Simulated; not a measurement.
# Mg4O4H4F4, r2SCAN: a self-consistent calculation at fixed positions

Program: an electronic-structure code (development build), plane waves with its own PAW datasets. The cell is strained, with displaced atoms. It was generated, and needn't be a real material.

## Input

Lengths are in Å, energies in eV and positions fractional. Keys for the starting density, mixing and convergence are left out.

```yaml
crystal:
  lattice:
    - [10.170088, 0.091997, 7.4e-05]
    - [0.027902, 3.05946, -0.023751]
    - [3.4e-05, -0.036148, 4.768481]
  atoms:
    - { symbol: Mg, position: [0.129157, 0.745708, 0.511326] }
    - { symbol: Mg, position: [0.370265, 0.252825, 0.003687] }
    - { symbol: Mg, position: [0.630476, 0.758909, 0.993917] }
    - { symbol: Mg, position: [0.870269, 0.247835, 0.475452] }
    - { symbol: O, position: [0.447885, 0.76278, 0.788574] }
    - { symbol: O, position: [0.052169, 0.237908, 0.277404] }
    - { symbol: O, position: [0.95474, 0.756123, 0.718514] }
    - { symbol: O, position: [0.546962, 0.264758, 0.210819] }
    - { symbol: H, position: [0.926934, 0.742374, 0.907902] }
    - { symbol: H, position: [0.573085, 0.238094, 0.419479] }
    - { symbol: H, position: [0.425427, 0.750062, 0.579563] }
    - { symbol: H, position: [0.076401, 0.248293, 0.086525] }
    - { symbol: F, position: [0.210039, 0.241624, 0.753784] }
    - { symbol: F, position: [0.294236, 0.764423, 0.239095] }
    - { symbol: F, position: [0.703267, 0.255247, 0.745693] }
    - { symbol: F, position: [0.792106, 0.743681, 0.246645] }
kpoints:
  mp_grid: { grid: [2, 6, 4], shift: [0.5, 0.0, 0.0] }
magnetization:
  spin_polarized: false
scf:
  occupations: { method: fermi_dirac }
  lower_state_search: "off"
hamiltonian:
  pseudopotentials: { kind: paw }
  xc: r2scan
basis:
  ecutwfc: 500
```

## Result

- Free energy: -13302.2442 eV per cell, -831.3903 eV per atom (its zero depends on the PAW datasets)
- Energy extrapolated to zero smearing: -13302.2442 eV per cell
- Valence electrons: 96
- k-points at the start of the run: 24
- Spin: not polarised

Electrons near each atom are the smooth valence density's integral over a sphere (radii in Å: Mg 1.40, O 0.95, H 0.66, F 0.96). The spheres may overlap, only waves up to 11 Å⁻¹ are summed, and the values aren't ionic charges.

| Atom | Electrons |
|---|---|
| Mg 1 | 9.59 |
| Mg 2 | 9.83 |
| Mg 3 | 9.66 |
| Mg 4 | 9.52 |
| O 5 | 5.92 |
| O 6 | 5.97 |
| O 7 | 5.96 |
| O 8 | 5.90 |
| H 9 | 1.10 |
| H 10 | 0.89 |
| H 11 | 0.91 |
| H 12 | 1.11 |
| F 13 | 6.78 |
| F 14 | 6.78 |
| F 15 | 6.77 |
| F 16 | 6.79 |

Long-wave Fourier components of the smooth valence density, as its integral over the cell times exp(-iG·r), in electrons:

| h k l | d, Å | Re | Im |
|---|---|---|---|
| 1 0 0 | 10.169 | -0.32 | -0.49 |
| 2 0 0 | 5.084 | -4.28 | -0.13 |
| 0 0 1 | 4.768 | 1.29 | -0.53 |
| 1 0 1 | 4.317 | -23.4 | -1.20 |
| 1 0 -1 | 4.317 | -25.5 | 0.00 |
| 2 0 1 | 3.478 | 1.91 | 0.50 |
| 2 0 -1 | 3.478 | -2.21 | 0.29 |
| 3 0 0 | 3.390 | 0.93 | -0.44 |
| 0 1 0 | 3.059 | 1.08 | -0.01 |
| 1 1 0 | 2.944 | 0.07 | -0.56 |
| 1 -1 0 | 2.915 | 0.29 | -1.18 |
| 3 0 1 | 2.763 | 19.0 | 1.89 |
| 3 0 -1 | 2.762 | 19.0 | -1.31 |
| 2 1 0 | 2.642 | 5.14 | 0.21 |

This state isn't known to be the ground state.
